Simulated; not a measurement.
# Sc2Au2Si2, a composed functional: a self-consistent calculation at fixed positions

Program: an electronic-structure code (development build), plane waves with its own PAW datasets. The cell matches entry 1510292 of the Crystallography Open Database, at 0.999 times its volume per atom.

## Input

Lengths are in Å, energies in eV and positions fractional. Keys for the starting density, mixing and convergence are left out.

```yaml
crystal:
  lattice:
    - [4.210772, 0.0, 0.0]
    - [-2.105386, 3.646636, 0.0]
    - [0.0, 0.0, 6.801016]
  atoms:
    - { symbol: Sc, position: [0.0, 0.0, 0.5] }
    - { symbol: Au, position: [0.6667, 0.3333, 0.2158] }
    - { symbol: Au, position: [0.6666, 0.3333, 0.7842] }
    - { symbol: Sc, position: [0.0, 0.0, 0.0] }
    - { symbol: Si, position: [0.3333, 0.6667, 0.297] }
    - { symbol: Si, position: [0.3334, 0.6667, 0.703] }
kpoints:
  mp_grid: { grid: [5, 5, 3], shift: [0.0, 0.0, 0.0] }
magnetization:
  spin_polarized: false
scf:
  occupations: { method: fermi_dirac }
  lower_state_search: "off"
hamiltonian:
  pseudopotentials: { kind: paw }
  xc: { exchange: { b88: 0.85, slater: 0.15 }, correlation: pbe }
basis:
  ecutwfc: 420
```

## Result

- Free energy: -31783.9113 eV per cell, -5297.3186 eV per atom (its zero depends on the PAW datasets)
- Energy extrapolated to zero smearing: -31783.8865 eV per cell
- Valence electrons: 68
- k-points at the start of the run: 24
- Spin: not polarised

Electrons near each atom are the smooth valence density's integral over a sphere (radii in Å: Sc 1.40, Au 1.40, Si 1.40). The spheres may overlap, only waves up to 11 Å⁻¹ are summed, and the values aren't ionic charges.

| Atom | Electrons |
|---|---|
| Sc 1 | 9.64 |
| Au 2 | 18.14 |
| Au 3 | 18.14 |
| Sc 4 | 9.58 |
| Si 5 | 3.58 |
| Si 6 | 3.58 |

Long-wave Fourier components of the smooth valence density, as its integral over the cell times exp(-iG·r), in electrons:

| h k l | d, Å | Re | Im |
|---|---|---|---|
| 0 0 1 | 6.801 | 5.47 | 0.00 |
| 0 1 0 | 3.647 | -0.59 | -20.6 |
| 1 0 0 | 3.647 | -0.60 | 20.6 |
| 1 -1 0 | 3.647 | -0.60 | -20.6 |
| 0 0 2 | 3.401 | -11.9 | 0.00 |
| 0 1 1 | 3.214 | -2.27 | -5.25 |
| 0 1 -1 | 3.214 | -2.27 | -5.25 |
| 1 0 1 | 3.214 | -2.26 | 5.24 |
| 1 0 -1 | 3.214 | -2.27 | 5.26 |
| 1 -1 1 | 3.214 | -2.26 | -5.24 |
| 1 -1 -1 | 3.214 | -2.27 | -5.26 |
| 0 1 2 | 2.487 | 19.6 | 14.3 |
| 0 1 -2 | 2.487 | 19.6 | 14.3 |
| 1 0 2 | 2.487 | 19.6 | -14.3 |

This state isn't known to be the ground state.
